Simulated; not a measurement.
# Pt4Zr4Ge4, PBE: a self-consistent calculation at fixed positions

Program: an electronic-structure code (development build), plane waves with its own PAW datasets. The cell is strained, with displaced atoms. It was generated, and needn't be a real material.

## Input

Lengths are in Å, energies in eV and positions fractional. Keys for the starting density, mixing and convergence are left out.

```yaml
crystal:
  lattice:
    - [6.705583, 0.028624, 0.009481]
    - [0.01709, 4.016274, -0.017515]
    - [0.010915, -0.033772, 7.66499]
  atoms:
    - { symbol: Pt, position: [0.159383, 0.259036, 0.058748] }
    - { symbol: Pt, position: [0.349843, 0.695098, 0.573168] }
    - { symbol: Pt, position: [0.64101, 0.258103, 0.439013] }
    - { symbol: Pt, position: [0.861592, 0.788959, 0.923848] }
    - { symbol: Zr, position: [0.028122, 0.254658, 0.667601] }
    - { symbol: Zr, position: [0.485673, 0.733116, 0.159068] }
    - { symbol: Zr, position: [0.543025, 0.217652, 0.841189] }
    - { symbol: Zr, position: [0.977396, 0.76688, 0.311553] }
    - { symbol: Ge, position: [0.275769, 0.260264, 0.397792] }
    - { symbol: Ge, position: [0.24521, 0.746354, 0.880052] }
    - { symbol: Ge, position: [0.776534, 0.237802, 0.12766] }
    - { symbol: Ge, position: [0.728842, 0.748272, 0.6155] }
kpoints:
  mp_grid: { grid: [3, 5, 3], shift: [0.0, 0.0, 0.5] }
magnetization:
  spin_polarized: false
scf:
  occupations: { method: methfessel_paxton, width: 0.0683 }
  lower_state_search: "off"
hamiltonian:
  pseudopotentials: { kind: paw }
  xc: pbe
basis:
  ecutwfc: 420
```

## Result

- Free energy: -84017.7688 eV per cell, -7001.4807 eV per atom (its zero depends on the PAW datasets)
- Energy extrapolated to zero smearing: -84017.7689 eV per cell
- Valence electrons: 176
- k-points at the start of the run: 23
- Spin: not polarised

Electrons near each atom are the smooth valence density's integral over a sphere (radii in Å: Pt 1.40, Zr 1.40, Ge 1.40). The spheres may overlap, only waves up to 11 Å⁻¹ are summed, and the values aren't ionic charges.

| Atom | Electrons |
|---|---|
| Pt 1 | 17.18 |
| Pt 2 | 17.31 |
| Pt 3 | 17.24 |
| Pt 4 | 17.20 |
| Zr 5 | 10.02 |
| Zr 6 | 10.03 |
| Zr 7 | 10.07 |
| Zr 8 | 9.98 |
| Ge 9 | 13.55 |
| Ge 10 | 13.52 |
| Ge 11 | 13.48 |
| Ge 12 | 13.44 |

Long-wave Fourier components of the smooth valence density, as the integral over the cell of the density times exp(-iG·r), in electrons:

| h k l | d, Å | Re | Im |
|---|---|---|---|
| 0 0 1 | 7.665 | 0.57 | 2.57 |
| 1 0 0 | 6.705 | -1.68 | -0.49 |
| 1 0 1 | 5.054 | 21.0 | -0.46 |
| 1 0 -1 | 5.040 | 18.0 | -0.03 |
| 0 1 0 | 4.016 | -1.62 | -1.04 |
| 0 0 2 | 3.832 | 23.9 | -1.05 |
| 0 1 -1 | 3.570 | 31.5 | 1.41 |
| 0 1 1 | 3.545 | -16.2 | 2.53 |
| 1 1 0 | 3.458 | 4.27 | 8.52 |
| 1 -1 0 | 3.433 | 4.77 | 7.26 |
| 2 0 0 | 3.353 | -27.9 | 1.19 |
| 1 0 2 | 3.331 | 4.27 | -4.78 |
| 1 0 -2 | 3.323 | -11.9 | -4.40 |
| 1 1 -1 | 3.160 | -2.14 | 0.04 |

This state isn't known to be the ground state.
